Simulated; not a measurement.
# Rb2Fe2F8, r2SCAN: a self-consistent calculation at fixed positions

Program: an electronic-structure code (development build), plane waves with its own PAW datasets. The cell is a known structure type with other elements put in, at an estimated volume. It was generated, and needn't be a real material.

## Input

Lengths are in Å, energies in eV and positions fractional. Keys for the starting density, mixing and convergence are left out.

```yaml
crystal:
  lattice:
    - [5.12921607, 0.0, 0.0]
    - [0.0, 5.12921607, 0.0]
    - [0.0, 0.0, 6.2881694]
  atoms:
    - { symbol: Rb, position: [0.0, 0.5, 0.5] }
    - { symbol: Rb, position: [0.5, 0.0, 0.5] }
    - { symbol: Fe, position: [0.0, 0.0, 0.0] }
    - { symbol: Fe, position: [0.5, 0.5, 0.0] }
    - { symbol: F, position: [0.237, 0.737, 0.0] }
    - { symbol: F, position: [0.263, 0.237, 0.0] }
    - { symbol: F, position: [0.763, 0.263, 0.0] }
    - { symbol: F, position: [0.737, 0.763, 0.0] }
    - { symbol: F, position: [0.0, 0.0, 0.273] }
    - { symbol: F, position: [0.5, 0.5, 0.727] }
    - { symbol: F, position: [0.0, 0.0, 0.727] }
    - { symbol: F, position: [0.5, 0.5, 0.273] }
kpoints:
  mp_grid: { grid: [4, 4, 3], shift: [0.5, 0.5, 0.5] }
magnetization:
  spin_polarized: false
scf:
  occupations: { method: fermi_dirac }
  lower_state_search: "off"
hamiltonian:
  pseudopotentials: { kind: paw }
  xc: r2scan
basis:
  ecutwfc: 500
```

## Result

- Free energy: -22011.0490 eV per cell, -1834.2541 eV per atom (its zero depends on the PAW datasets)
- Energy extrapolated to zero smearing: -22010.8714 eV per cell
- Valence electrons: 106
- k-points at the start of the run: 6
- Spin: not polarised

Electrons near each atom are the smooth valence density's integral over a sphere (radii in Å: Rb 1.40, Fe 1.40, F 0.96). The spheres may overlap, only waves up to 11 Å⁻¹ are summed, and the values aren't ionic charges.

| Atom | Electrons |
|---|---|
| Rb 1 | 7.45 |
| Rb 2 | 7.45 |
| Fe 3 | 18.25 |
| Fe 4 | 18.25 |
| F 5 | 6.83 |
| F 6 | 6.83 |
| F 7 | 6.83 |
| F 8 | 6.83 |
| F 9 | 6.81 |
| F 10 | 6.81 |
| F 11 | 6.81 |
| F 12 | 6.81 |

Long-wave Fourier components of the smooth valence density, as its integral over the cell times exp(-iG·r), in electrons:

| h k l | d, Å | Re | Im |
|---|---|---|---|
| 0 0 1 | 6.288 | 37.2 | 0.00 |
| 1 1 0 | 3.627 | 38.1 | 0.00 |
| 1 -1 0 | 3.627 | 38.1 | 0.00 |
| 0 0 2 | 3.144 | 32.5 | 0.00 |
| 1 1 1 | 3.142 | 28.3 | 0.00 |
| 1 1 -1 | 3.142 | 28.3 | 0.00 |
| 1 -1 1 | 3.142 | 28.3 | 0.00 |
| 1 -1 -1 | 3.142 | 28.3 | 0.00 |
| 0 2 0 | 2.565 | 27.4 | 0.00 |
| 2 0 0 | 2.565 | 27.4 | 0.00 |
| 1 1 2 | 2.376 | -4.67 | 0.00 |
| 1 1 -2 | 2.376 | -4.67 | 0.00 |
| 1 -1 2 | 2.376 | -4.67 | 0.00 |
| 1 -1 -2 | 2.376 | -4.67 | 0.00 |

This state isn't known to be the ground state.
